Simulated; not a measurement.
# Cl2H2Mg2, PBE: a self-consistent calculation at fixed positions

Program: an electronic-structure code (development build), plane waves with its own PAW datasets. The cell is a known structure type with other elements put in, then strained and with its atoms displaced. It was generated, and needn't be a real material.

## Input

Lengths are in Å, energies in eV and positions fractional. Keys for the starting density, mixing and convergence are left out.

```yaml
crystal:
  lattice:
    - [3.563863, -0.020842, 0.00631]
    - [-0.020842, 3.66822, -0.027295]
    - [0.011224, -0.048547, 6.504409]
  atoms:
    - { symbol: Cl, position: [0.259994, 0.252246, 0.652068] }
    - { symbol: Cl, position: [0.789692, 0.731723, 0.370476] }
    - { symbol: H, position: [0.742447, 0.270966, 0.027387] }
    - { symbol: H, position: [0.268709, 0.754719, 0.989697] }
    - { symbol: Mg, position: [0.269585, 0.281585, 0.238775] }
    - { symbol: Mg, position: [0.756071, 0.738964, 0.818694] }
kpoints:
  mp_grid: { grid: [5, 5, 3], shift: [0.5, 0.0, 0.0] }
magnetization:
  spin_polarized: false
scf:
  occupations: { method: fermi_dirac }
  lower_state_search: "off"
hamiltonian:
  pseudopotentials: { kind: paw }
  xc: pbe
basis:
  ecutwfc: 420
```

## Result

- Free energy: -6042.7659 eV per cell, -1007.1276 eV per atom (its zero depends on the PAW datasets)
- Energy extrapolated to zero smearing: -6042.7658 eV per cell
- Valence electrons: 36
- k-points at the start of the run: 38
- Spin: not polarised

Electrons near each atom are the smooth valence density's integral over a sphere (radii in Å: Cl 1.28, H 0.66, Mg 1.40). The spheres may overlap, only waves up to 11 Å⁻¹ are summed, and the values aren't ionic charges.

| Atom | Electrons |
|---|---|
| Cl 1 | 6.28 |
| Cl 2 | 6.29 |
| H 3 | 0.65 |
| H 4 | 0.65 |
| Mg 5 | 8.73 |
| Mg 6 | 8.71 |

Long-wave Fourier components of the smooth valence density, as its integral over the cell times exp(-iG·r), in electrons:

| h k l | d, Å | Re | Im |
|---|---|---|---|
| 0 0 1 | 6.504 | -1.28 | -0.35 |
| 0 1 0 | 3.668 | -2.74 | 0.10 |
| 1 0 0 | 3.564 | 0.01 | -0.08 |
| 0 0 2 | 3.252 | -11.7 | 4.55 |
| 0 1 -1 | 3.215 | 7.78 | 0.87 |
| 0 1 1 | 3.175 | -7.90 | 3.42 |
| 1 0 1 | 3.130 | -8.20 | 2.41 |
| 1 0 -1 | 3.121 | 7.02 | 1.92 |
| 1 -1 0 | 2.571 | 17.0 | -1.37 |
| 1 1 0 | 2.541 | -16.6 | 2.27 |
| 0 1 -2 | 2.451 | 12.4 | 3.20 |
| 0 1 2 | 2.416 | -9.15 | 2.36 |
| 1 0 2 | 2.406 | -9.41 | 3.78 |
| 1 -1 1 | 2.401 | -0.48 | 0.12 |

This state isn't known to be the ground state.
